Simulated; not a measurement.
# Br6C2H2, r2SCAN: a self-consistent calculation at fixed positions

Program: an electronic-structure code (development build), plane waves with its own PAW datasets. The cell is strained, with displaced atoms. It was generated, and needn't be a real material.

## Input

Lengths are in Å, energies in eV and positions fractional. Keys for the starting density, mixing and convergence are left out.

```yaml
crystal:
  lattice:
    - [6.468281, -0.073318, -0.050897]
    - [-3.297636, 5.748392, -0.014883]
    - [-0.057663, -0.052761, 7.381932]
  atoms:
    - { symbol: Br, position: [0.677144, 0.631397, 0.999406] }
    - { symbol: Br, position: [0.05822, 0.6879, 0.499594] }
    - { symbol: Br, position: [0.374512, 0.063921, 0.003056] }
    - { symbol: Br, position: [0.300651, 0.357226, 0.49829] }
    - { symbol: Br, position: [0.944402, 0.304391, 0.996588] }
    - { symbol: Br, position: [0.633016, 0.942089, 0.504853] }
    - { symbol: C, position: [0.667279, 0.33288, 0.082591] }
    - { symbol: C, position: [0.327511, 0.656504, 0.57933] }
    - { symbol: H, position: [0.661626, 0.325494, 0.222488] }
    - { symbol: H, position: [0.329765, 0.668137, 0.734334] }
kpoints:
  mp_grid: { grid: [3, 3, 3], shift: [0.5, 0.0, 0.5] }
magnetization:
  spin_polarized: false
scf:
  occupations: { method: fermi_dirac }
  lower_state_search: "off"
hamiltonian:
  pseudopotentials: { kind: paw }
  xc: r2scan
basis:
  ecutwfc: 500
```

## Result

- Free energy: -17291.6455 eV per cell, -1729.1646 eV per atom (its zero depends on the PAW datasets)
- Energy extrapolated to zero smearing: -17291.6455 eV per cell
- Valence electrons: 52
- k-points at the start of the run: 14
- Spin: not polarised

Electrons near each atom are the smooth valence density's integral over a sphere (radii in Å: Br 1.40, C 1.06, H 0.66). The spheres may overlap, only waves up to 11 Å⁻¹ are summed, and the values aren't ionic charges.

| Atom | Electrons |
|---|---|
| Br 1 | 6.07 |
| Br 2 | 6.17 |
| Br 3 | 6.20 |
| Br 4 | 6.10 |
| Br 5 | 6.09 |
| Br 6 | 6.10 |
| C 7 | 3.98 |
| C 8 | 3.87 |
| H 9 | 0.95 |
| H 10 | 0.80 |

Long-wave Fourier components of the smooth valence density, as its integral over the cell times exp(-iG·r), in electrons:

| h k l | d, Å | Re | Im |
|---|---|---|---|
| 0 0 1 | 7.381 | 0.03 | 0.08 |
| 0 1 0 | 5.710 | -5.16 | -0.67 |
| 1 -1 0 | 5.682 | -4.97 | 0.67 |
| 1 0 0 | 5.573 | -5.38 | -0.23 |
| 0 1 -1 | 4.548 | 3.76 | -9.75 |
| 1 -1 -1 | 4.517 | 4.21 | -9.30 |
| 1 0 -1 | 4.493 | -4.29 | 9.67 |
| 1 -1 1 | 4.488 | -3.77 | -9.36 |
| 0 1 1 | 4.485 | -3.71 | -9.73 |
| 1 0 1 | 4.404 | 2.64 | 9.84 |
| 0 0 2 | 3.690 | 24.0 | -5.24 |
| 1 -2 0 | 3.313 | -2.72 | -0.08 |
| 1 1 0 | 3.249 | -2.95 | 0.27 |
| 2 -1 0 | 3.233 | -2.87 | 0.33 |

This state isn't known to be the ground state.
